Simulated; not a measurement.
# TlClO4, r2SCAN: a self-consistent calculation at fixed positions

Program: an electronic-structure code (development build), plane waves with its own PAW datasets. The cell is disordered. It was generated, and needn't be a real material.

## Input

Lengths are in Å, energies in eV and positions fractional. Keys for the starting density, mixing and convergence are left out.

```yaml
crystal:
  lattice:
    - [4.766627, 0.654597, 0.393465]
    - [-0.869834, 4.913971, -0.499847]
    - [-0.320053, 0.239256, 5.168801]
  atoms:
    - { symbol: Tl, position: [0.723119, 0.838318, 0.067725] }
    - { symbol: Cl, position: [0.30841, 0.314487, 0.279192] }
    - { symbol: O, position: [0.259768, 0.78941, 0.53165] }
    - { symbol: O, position: [0.730984, 0.533113, 0.553941] }
    - { symbol: O, position: [0.313415, 0.411112, 0.784072] }
    - { symbol: O, position: [0.903442, 0.101388, 0.575986] }
kpoints:
  mp_grid: { grid: [4, 4, 4], shift: [0.0, 0.0, 0.0] }
magnetization:
  spin_polarized: false
scf:
  occupations: { method: tetrahedron }
  lower_state_search: "off"
hamiltonian:
  pseudopotentials: { kind: paw }
  xc: r2scan
basis:
  ecutwfc: 500
```

## Result

- Free energy: -14794.8250 eV per cell, -2465.8042 eV per atom (its zero depends on the PAW datasets)
- Valence electrons: 44
- k-points at the start of the run: 36
- Spin: not polarised

Electrons near each atom are the smooth valence density's integral over a sphere (radii in Å: Tl 1.40, Cl 1.28, O 0.95). The spheres may overlap, only waves up to 11 Å⁻¹ are summed, and the values aren't ionic charges.

| Atom | Electrons |
|---|---|
| Tl 1 | 10.99 |
| Cl 2 | 5.84 |
| O 3 | 5.10 |
| O 4 | 5.10 |
| O 5 | 5.09 |
| O 6 | 5.10 |

Long-wave Fourier components of the smooth valence density, as its integral over the cell times exp(-iG·r), in electrons:

| h k l | d, Å | Re | Im |
|---|---|---|---|
| 0 0 1 | 5.178 | -5.87 | 1.11 |
| 0 1 0 | 5.005 | -1.00 | 3.77 |
| 1 0 0 | 4.821 | -2.16 | 2.85 |
| 0 1 -1 | 3.677 | 1.65 | 7.19 |
| 1 0 1 | 3.572 | -2.14 | 6.58 |
| 1 -1 0 | 3.554 | 12.3 | 7.32 |
| 0 1 1 | 3.525 | 4.63 | -0.15 |
| 1 0 -1 | 3.486 | -5.77 | 2.91 |
| 1 1 0 | 3.396 | -2.21 | 4.07 |
| 1 -1 1 | 2.998 | 5.80 | 3.89 |
| 1 -1 -1 | 2.866 | 6.97 | 7.03 |
| 1 1 -1 | 2.855 | -13.3 | 1.34 |
| 1 1 1 | 2.825 | -11.3 | 14.3 |
| 0 0 2 | 2.589 | 6.28 | -8.65 |

This state isn't known to be the ground state.
